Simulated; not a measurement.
# Sr2Ag2Au2, a composed functional: a self-consistent calculation at fixed positions

Program: an electronic-structure code (development build), plane waves with its own PAW datasets. The cell is a known structure type with other elements put in, at an estimated volume. It was generated, and needn't be a real material.

## Input

Lengths are in Å, energies in eV and positions fractional. Keys for the starting density, mixing and convergence are left out.

```yaml
crystal:
  lattice:
    - [4.47418, 0.0, 0.0]
    - [-2.23709, 3.874754, 0.0]
    - [0.0, 0.0, 8.190643]
  atoms:
    - { symbol: Sr, position: [0.0, 0.0, 0.0] }
    - { symbol: Sr, position: [0.0, 0.0, 0.5] }
    - { symbol: Ag, position: [0.3333, 0.6667, 0.75] }
    - { symbol: Ag, position: [0.6666, 0.3333, 0.25] }
    - { symbol: Au, position: [0.3333, 0.6667, 0.25] }
    - { symbol: Au, position: [0.6666, 0.3333, 0.75] }
kpoints:
  mp_grid: { grid: [3, 3, 1], shift: [0, 0, 0] }
magnetization:
  spin_polarized: false
scf:
  occupations: { method: fermi_dirac, width: 0.0521 }
hamiltonian:
  pseudopotentials: { kind: paw }
  xc: { preset: r2scan0, exx: 0.091 }
basis:
  ecutwfc: 500
```

## Result

The hybrid ran on the mesh above. Its free energy and density were then corrected to a 5×5×3 mesh, by adding the change that an r2SCAN run showed between the two meshes.

- Free energy: -48645.0141 eV per cell, -8107.5023 eV per atom (its zero depends on the PAW datasets)
- Valence electrons: 96
- k-points at the start of the run: 4
- Spin: not polarised

Electrons near each atom are the smooth valence density's integral over a sphere (radii in Å: Sr 1.40, Ag 1.40, Au 1.40). The spheres may overlap, only waves up to 11 Å⁻¹ are summed, and the values aren't ionic charges.

| Atom | Electrons |
|---|---|
| Sr 1 | 8.03 |
| Sr 2 | 8.03 |
| Ag 3 | 18.33 |
| Ag 4 | 18.33 |
| Au 5 | 18.04 |
| Au 6 | 18.04 |

Long-wave Fourier components of the smooth valence density, as its integral over the cell times exp(-iG·r), in electrons:

| h k l | d, Å | Re | Im |
|---|---|---|---|
| 0 0 2 | 4.095 | -47.0 | 0.00 |
| 0 1 0 | 3.875 | -16.9 | 0.00 |
| 1 0 0 | 3.875 | -17.0 | -0.01 |
| 1 -1 0 | 3.875 | -17.0 | -0.01 |
| 0 1 1 | 3.503 | -1.24 | 0.00 |
| 0 1 -1 | 3.503 | 1.24 | 0.00 |
| 1 0 1 | 3.503 | 1.24 | 0.00 |
| 1 0 -1 | 3.503 | -1.24 | 0.00 |
| 1 -1 1 | 3.503 | -1.24 | 0.00 |
| 1 -1 -1 | 3.503 | 1.24 | 0.00 |
| 0 1 2 | 2.815 | 31.6 | 0.00 |
| 0 1 -2 | 2.815 | 31.6 | 0.00 |
| 1 0 2 | 2.815 | 31.6 | 0.01 |
| 1 0 -2 | 2.815 | 31.6 | 0.01 |

This state isn't known to be the ground state.
